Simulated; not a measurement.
# Cs2Cl6Re, BLYP with spin-orbit coupling: a self-consistent calculation at fixed positions

Program: an electronic-structure code (development build), plane waves with its own PAW datasets. The cell is strained, with displaced atoms. It was generated, and needn't be a real material.

## Input

Lengths are in Å, energies in eV and positions fractional. Keys for the starting density, mixing and convergence are left out.

```yaml
crystal:
  lattice:
    - [0.018844, 5.07623, 5.058235]
    - [5.016027, 0.025691, 5.051388]
    - [4.972833, 5.02619, 0.068885]
  atoms:
    - { symbol: Cs, position: [0.260526, 0.250081, 0.265527] }
    - { symbol: Cs, position: [0.782185, 0.766662, 0.734603] }
    - { symbol: Cl, position: [0.71357, 0.26422, 0.215944] }
    - { symbol: Cl, position: [0.229937, 0.745534, 0.235266] }
    - { symbol: Cl, position: [0.208608, 0.798062, 0.730603] }
    - { symbol: Cl, position: [0.824123, 0.188542, 0.781019] }
    - { symbol: Cl, position: [0.238041, 0.219902, 0.798833] }
    - { symbol: Cl, position: [0.74885, 0.738151, 0.301478] }
    - { symbol: Re, position: [0.003489, 0.972479, 0.046295] }
kpoints:
  mp_grid: { grid: [3, 3, 3], shift: [0.5, 0.0, 0.0] }
magnetization:
  noncollinear: true
  spin_orbit: true
scf:
  occupations: { method: fermi_dirac, width: 0.0904 }
hamiltonian:
  pseudopotentials: { kind: paw_fr }
  xc: blyp
basis:
  ecutwfc: 420
```

## Result

- Free energy: -28824.5087 eV per cell, -3202.7232 eV per atom (its zero depends on the PAW datasets)
- Energy extrapolated to zero smearing: -28824.4154 eV per cell
- Valence electrons: 75
- k-points at the start of the run: 14
- Spin: spinor wavefunctions, with every site's spin moment under 0.01 μB

Electrons near each atom are the smooth valence density's integral over a sphere (radii in Å: Cs 1.40, Cl 1.28, Re 1.40). The spheres may overlap, only waves up to 11 Å⁻¹ are summed, and the values aren't ionic charges.

| Atom | Electrons |
|---|---|
| Cs 1 | 6.71 |
| Cs 2 | 6.71 |
| Cl 3 | 6.27 |
| Cl 4 | 6.46 |
| Cl 5 | 6.25 |
| Cl 6 | 6.37 |
| Cl 7 | 6.26 |
| Cl 8 | 6.24 |
| Re 9 | 13.82 |

Long-wave Fourier components of the smooth valence density, as the integral over the cell of the density times exp(-iG·r), in electrons:

| h k l | d, Å | Re | Im |
|---|---|---|---|
| 1 1 1 | 5.833 | 17.7 | -1.40 |
| 1 0 0 | 5.804 | 17.2 | -0.85 |
| 0 1 0 | 5.794 | 16.8 | 2.30 |
| 0 0 1 | 5.728 | 12.6 | -3.35 |
| 1 0 1 | 5.038 | 10.7 | 1.56 |
| 1 1 0 | 5.020 | 11.1 | 2.95 |
| 0 1 1 | 4.985 | 10.7 | -0.78 |
| 2 1 1 | 3.583 | 8.99 | 1.95 |
| 1 2 1 | 3.559 | 8.72 | -0.06 |
| 1 -1 0 | 3.552 | 11.0 | -4.14 |
| 1 1 2 | 3.534 | 8.29 | -11.9 |
| 0 1 -1 | 3.529 | 8.69 | -4.99 |
| 1 0 -1 | 3.515 | 8.56 | -3.15 |
| 2 2 1 | 3.048 | 11.9 | 0.29 |

A later search on this cell and these settings reached a state 29 meV per atom lower, so the state above isn't the ground state.
